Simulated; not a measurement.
# Au4Sb4Te4, r2SCAN: a self-consistent calculation at fixed positions

Program: an electronic-structure code (development build), plane waves with its own PAW datasets. The cell is a known structure type with other elements put in, then strained and with its atoms displaced. It was generated, and needn't be a real material.

## Input

Lengths are in Å, energies in eV and positions fractional. Keys for the starting density, mixing and convergence are left out.

```yaml
crystal:
  lattice:
    - [6.679541, 0.006605, 0.011318]
    - [0.006605, 6.73577, -0.011039]
    - [0.011318, -0.011039, 6.616281]
  atoms:
    - { symbol: Au, position: [0.005734, 0.04272, 0.959069] }
    - { symbol: Au, position: [0.512299, 0.004307, 0.475056] }
    - { symbol: Au, position: [0.439312, 0.509063, 0.996999] }
    - { symbol: Au, position: [0.973828, 0.495024, 0.488989] }
    - { symbol: Sb, position: [0.609181, 0.630047, 0.583779] }
    - { symbol: Sb, position: [0.832024, 0.377861, 0.125836] }
    - { symbol: Sb, position: [0.139539, 0.897974, 0.362026] }
    - { symbol: Sb, position: [0.348787, 0.147776, 0.88561] }
    - { symbol: Te, position: [0.384935, 0.391884, 0.410434] }
    - { symbol: Te, position: [0.100758, 0.645585, 0.842144] }
    - { symbol: Te, position: [0.884598, 0.149002, 0.640396] }
    - { symbol: Te, position: [0.642976, 0.902686, 0.149082] }
kpoints:
  mp_grid: { grid: [3, 3, 3], shift: [0.5, 0.5, 0.5] }
magnetization:
  spin_polarized: false
scf:
  occupations: { method: fermi_dirac }
  lower_state_search: "off"
hamiltonian:
  pseudopotentials: { kind: paw }
  xc: r2scan
basis:
  ecutwfc: 500
```

## Result

- Free energy: -106626.8743 eV per cell, -8885.5729 eV per atom (its zero depends on the PAW datasets)
- Energy extrapolated to zero smearing: -106626.7933 eV per cell
- Valence electrons: 200
- k-points at the start of the run: 14
- Spin: not polarised

Electrons near each atom are the smooth valence density's integral over a sphere (radii in Å: Au 1.40, Sb 1.40, Te 1.40). The spheres may overlap, only waves up to 11 Å⁻¹ are summed, and the values aren't ionic charges.

| Atom | Electrons |
|---|---|
| Au 1 | 18.25 |
| Au 2 | 18.12 |
| Au 3 | 17.92 |
| Au 4 | 18.05 |
| Sb 5 | 13.25 |
| Sb 6 | 13.01 |
| Sb 7 | 12.98 |
| Sb 8 | 13.16 |
| Te 9 | 14.27 |
| Te 10 | 14.14 |
| Te 11 | 14.32 |
| Te 12 | 14.20 |

Long-wave Fourier components of the smooth valence density, as its integral over the cell times exp(-iG·r), in electrons:

| h k l | d, Å | Re | Im |
|---|---|---|---|
| 0 1 0 | 6.736 | -0.36 | -7.66 |
| 1 0 0 | 6.679 | 0.61 | -1.19 |
| 0 0 1 | 6.616 | -5.80 | 0.52 |
| 1 1 0 | 4.748 | 4.27 | -1.32 |
| 1 -1 0 | 4.738 | 1.42 | 6.18 |
| 0 1 -1 | 4.728 | 1.29 | -1.99 |
| 0 1 1 | 4.712 | 8.12 | -6.27 |
| 1 0 1 | 4.709 | 12.1 | 5.95 |
| 1 0 -1 | 4.693 | -1.43 | -20.1 |
| 1 -1 1 | 3.861 | 22.3 | 9.27 |
| 1 1 1 | 3.857 | 23.5 | 11.7 |
| 1 1 -1 | 3.857 | 26.9 | -1.31 |
| 1 -1 -1 | 3.844 | 26.1 | -2.10 |
| 0 2 0 | 3.368 | 49.2 | -7.95 |

This state isn't known to be the ground state.
